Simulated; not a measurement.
# Au20Be20, PBEsol: a self-consistent calculation at fixed positions

Program: an electronic-structure code (development build), plane waves with its own PAW datasets. The cell is a slab in vacuum. It was generated, and needn't be a real material.

## Input

Lengths are in Å, energies in eV and positions fractional. Keys for the starting density, mixing and convergence are left out.

```yaml
crystal:
  lattice:
    - [4.546537, 0.0, 0.0]
    - [0.020868, 4.586776, 0.0]
    - [0.0, 0.0, 38.57063763]
  atoms:
    - { symbol: Au, position: [0.0843, 0.132199, 0.22037489] }
    - { symbol: Au, position: [0.1478, 0.161425, 0.34171778] }
    - { symbol: Au, position: [0.164311, 0.200837, 0.46053213] }
    - { symbol: Au, position: [0.034863, 0.099492, 0.57383794] }
    - { symbol: Au, position: [0.081147, 0.111891, 0.69387584] }
    - { symbol: Au, position: [0.615054, 0.29214, 0.3069751] }
    - { symbol: Au, position: [0.666908, 0.323904, 0.42128956] }
    - { symbol: Au, position: [0.695012, 0.331586, 0.53975296] }
    - { symbol: Au, position: [0.636505, 0.318514, 0.66311573] }
    - { symbol: Au, position: [0.627043, 0.315347, 0.77962511] }
    - { symbol: Au, position: [0.848615, 0.666786, 0.24734739] }
    - { symbol: Au, position: [0.760133, 0.648759, 0.36273028] }
    - { symbol: Au, position: [0.83602, 0.632876, 0.48637727] }
    - { symbol: Au, position: [0.837166, 0.618848, 0.59333142] }
    - { symbol: Au, position: [0.784994, 0.652355, 0.71510324] }
    - { symbol: Au, position: [0.357093, 0.851295, 0.28431272] }
    - { symbol: Au, position: [0.361995, 0.785157, 0.3991159] }
    - { symbol: Au, position: [0.29495, 0.747093, 0.51938602] }
    - { symbol: Au, position: [0.265884, 0.838071, 0.63780004] }
    - { symbol: Au, position: [0.315867, 0.803189, 0.74590234] }
    - { symbol: Be, position: [0.857858, 0.826566, 0.30542054] }
    - { symbol: Be, position: [0.818765, 0.78327, 0.42070811] }
    - { symbol: Be, position: [0.791206, 0.782939, 0.54894165] }
    - { symbol: Be, position: [0.8121, 0.758819, 0.6580188] }
    - { symbol: Be, position: [0.825297, 0.851764, 0.77164956] }
    - { symbol: Be, position: [0.367934, 0.661254, 0.23024294] }
    - { symbol: Be, position: [0.356882, 0.633212, 0.33643801] }
    - { symbol: Be, position: [0.24475, 0.658665, 0.45409467] }
    - { symbol: Be, position: [0.346909, 0.617986, 0.58516523] }
    - { symbol: Be, position: [0.258782, 0.648433, 0.69777089] }
    - { symbol: Be, position: [0.078325, 0.351537, 0.28362296] }
    - { symbol: Be, position: [0.128255, 0.316606, 0.39857432] }
    - { symbol: Be, position: [0.085537, 0.287848, 0.51803424] }
    - { symbol: Be, position: [0.087536, 0.251553, 0.63051512] }
    - { symbol: Be, position: [0.101698, 0.330908, 0.76220871] }
    - { symbol: Be, position: [0.598833, 0.141843, 0.24254161] }
    - { symbol: Be, position: [0.604499, 0.146717, 0.36229355] }
    - { symbol: Be, position: [0.639331, 0.133389, 0.47483682] }
    - { symbol: Be, position: [0.636779, 0.10881, 0.59566759] }
    - { symbol: Be, position: [0.610087, 0.115864, 0.71958753] }
kpoints:
  mp_grid: { grid: [4, 4, 1], shift: [0.0, 0.5, 0.0] }
magnetization:
  spin_polarized: false
scf:
  occupations: { method: fermi_dirac }
  lower_state_search: "off"
hamiltonian:
  pseudopotentials: { kind: paw }
  xc: pbesol
efield:
  axis: 3
  dipole_correction: true
basis:
  ecutwfc: 420
```

## Result

- Free energy: -261938.4092 eV per cell, -6548.4602 eV per atom (its zero depends on the PAW datasets)
- Energy extrapolated to zero smearing: -261938.2784 eV per cell
- Valence electrons: 420
- k-points at the start of the run: 8
- Spin: not polarised

Electrons near each atom are the smooth valence density's integral over a sphere (radii in Å: Au 1.40, Be 1.31). The spheres may overlap, only waves up to 11 Å⁻¹ are summed, and the values aren't ionic charges.

| Atom | Electrons |
|---|---|
| Au 1 | 17.91 |
| Au 2 | 18.28 |
| Au 3 | 18.27 |
| Au 4 | 18.75 |
| Au 5 | 18.33 |
| Au 6 | 18.40 |
| Au 7 | 18.31 |
| Au 8 | 18.69 |
| Au 9 | 18.21 |
| Au 10 | 17.93 |
| Au 11 | 18.18 |
| Au 12 | 18.43 |
| Au 13 | 18.34 |
| Au 14 | 18.62 |
| Au 15 | 18.44 |
| Au 16 | 18.35 |
| Au 17 | 18.38 |
| Au 18 | 18.14 |
| Au 19 | 18.27 |
| Au 20 | 18.33 |
| Be 21 | 2.31 |
| Be 22 | 2.38 |
| Be 23 | 3.80 |
| Be 24 | 2.52 |
| Be 25 | 1.93 |
| Be 26 | 2.01 |
| Be 27 | 2.73 |
| Be 28 | 2.52 |
| Be 29 | 2.25 |
| Be 30 | 2.89 |
| Be 31 | 2.20 |
| Be 32 | 2.27 |
| Be 33 | 3.05 |
| Be 34 | 2.49 |
| Be 35 | 1.88 |
| Be 36 | 2.01 |
| Be 37 | 2.57 |
| Be 38 | 2.24 |
| Be 39 | 2.62 |
| Be 40 | 2.47 |

Long-wave Fourier components of the smooth valence density, as its integral over the cell times exp(-iG·r), in electrons:

| h k l | d, Å | Re | Im |
|---|---|---|---|
| 0 0 1 | 38.571 | -219 | -0.30 |
| 0 0 2 | 19.285 | -59.0 | -0.87 |
| 0 0 3 | 12.857 | 51.2 | 0.68 |
| 0 0 4 | 9.643 | 51.2 | -1.75 |
| 0 0 5 | 7.714 | -16.7 | 9.77 |
| 0 0 6 | 6.428 | -27.5 | -16.9 |
| 0 0 7 | 5.510 | -5.79 | 10.5 |
| 0 0 8 | 4.821 | 7.23 | 2.24 |
| 0 1 0 | 4.587 | -5.29 | 2.85 |
| 0 1 1 | 4.555 | 8.72 | -10.0 |
| 0 1 -1 | 4.555 | 15.8 | 2.03 |
| 1 0 0 | 4.546 | 11.9 | 18.3 |
| 1 0 1 | 4.515 | -19.7 | -13.0 |
| 1 0 -1 | 4.515 | -0.38 | -7.34 |

This state isn't known to be the ground state.
